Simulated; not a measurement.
# F6ScVK2, revPBE0: a self-consistent calculation at fixed positions

Program: an electronic-structure code (development build), plane waves with its own PAW datasets. The cell is a known structure type with other elements put in, then strained and with its atoms displaced. It was generated, and needn't be a real material.

## Input

Lengths are in Å, energies in eV and positions fractional. Keys for the starting density, mixing and convergence are left out.

```yaml
crystal:
  lattice:
    - [-0.017143, 4.43838, 4.458118]
    - [4.416831, 0.005498, 4.435477]
    - [4.415794, 4.414701, 0.006535]
  atoms:
    - { symbol: F, position: [0.811688, 0.224382, 0.189198] }
    - { symbol: F, position: [0.238907, 0.768097, 0.195513] }
    - { symbol: F, position: [0.223885, 0.784751, 0.773047] }
    - { symbol: F, position: [0.775439, 0.253538, 0.718847] }
    - { symbol: F, position: [0.239267, 0.225822, 0.772808] }
    - { symbol: F, position: [0.811424, 0.790118, 0.175331] }
    - { symbol: Sc, position: [0.510311, 0.546048, 0.477289] }
    - { symbol: V, position: [0.960309, 0.055794, 0.003015] }
    - { symbol: K, position: [0.229506, 0.261641, 0.274742] }
    - { symbol: K, position: [0.796745, 0.667275, 0.755467] }
kpoints:
  mp_grid: { grid: [2, 2, 2], shift: [0, 0, 0] }
magnetization:
  spin_polarized: false
scf:
  occupations: { method: fermi_dirac }
hamiltonian:
  pseudopotentials: { kind: paw }
  xc: revpbe0
basis:
  ecutwfc: 420
```

## Result

The hybrid ran on the mesh above. Its free energy and density were then corrected to a 4×4×4 mesh, by adding the change that a revPBE run showed between the two meshes.

- Free energy: -12997.4509 eV per cell, -1299.7451 eV per atom (its zero depends on the PAW datasets)
- Valence electrons: 84
- k-points at the start of the run: 8
- Spin: not polarised

Electrons near each atom are the smooth valence density's integral over a sphere (radii in Å: F 0.96, Sc 1.40, V 1.40, K 1.40). The spheres may overlap, only waves up to 11 Å⁻¹ are summed, and the values aren't ionic charges.

| Atom | Electrons |
|---|---|
| F 1 | 6.93 |
| F 2 | 6.72 |
| F 3 | 6.73 |
| F 4 | 6.75 |
| F 5 | 6.74 |
| F 6 | 6.78 |
| Sc 7 | 9.36 |
| V 8 | 13.72 |
| K 9 | 7.81 |
| K 10 | 7.83 |

Long-wave Fourier components of the smooth valence density, as its integral over the cell times exp(-iG·r), in electrons:

| h k l | d, Å | Re | Im |
|---|---|---|---|
| 1 0 0 | 5.141 | 12.6 | 1.79 |
| 1 1 1 | 5.114 | 10.1 | 0.85 |
| 0 1 0 | 5.106 | 3.50 | -2.23 |
| 0 0 1 | 5.104 | 9.45 | 0.12 |
| 1 1 0 | 4.443 | 18.5 | -6.45 |
| 0 1 1 | 4.425 | 19.1 | -3.40 |
| 1 0 1 | 4.424 | 18.5 | 2.56 |
| 2 1 1 | 3.145 | 14.8 | -1.60 |
| 1 0 -1 | 3.141 | 17.0 | 2.81 |
| 1 -1 0 | 3.135 | 12.2 | 2.91 |
| 1 2 1 | 3.130 | 12.3 | -1.91 |
| 0 1 -1 | 3.125 | 14.6 | 1.79 |
| 1 1 2 | 3.122 | 16.0 | -6.44 |
| 2 1 0 | 2.686 | 0.55 | 4.41 |

This state isn't known to be the ground state.
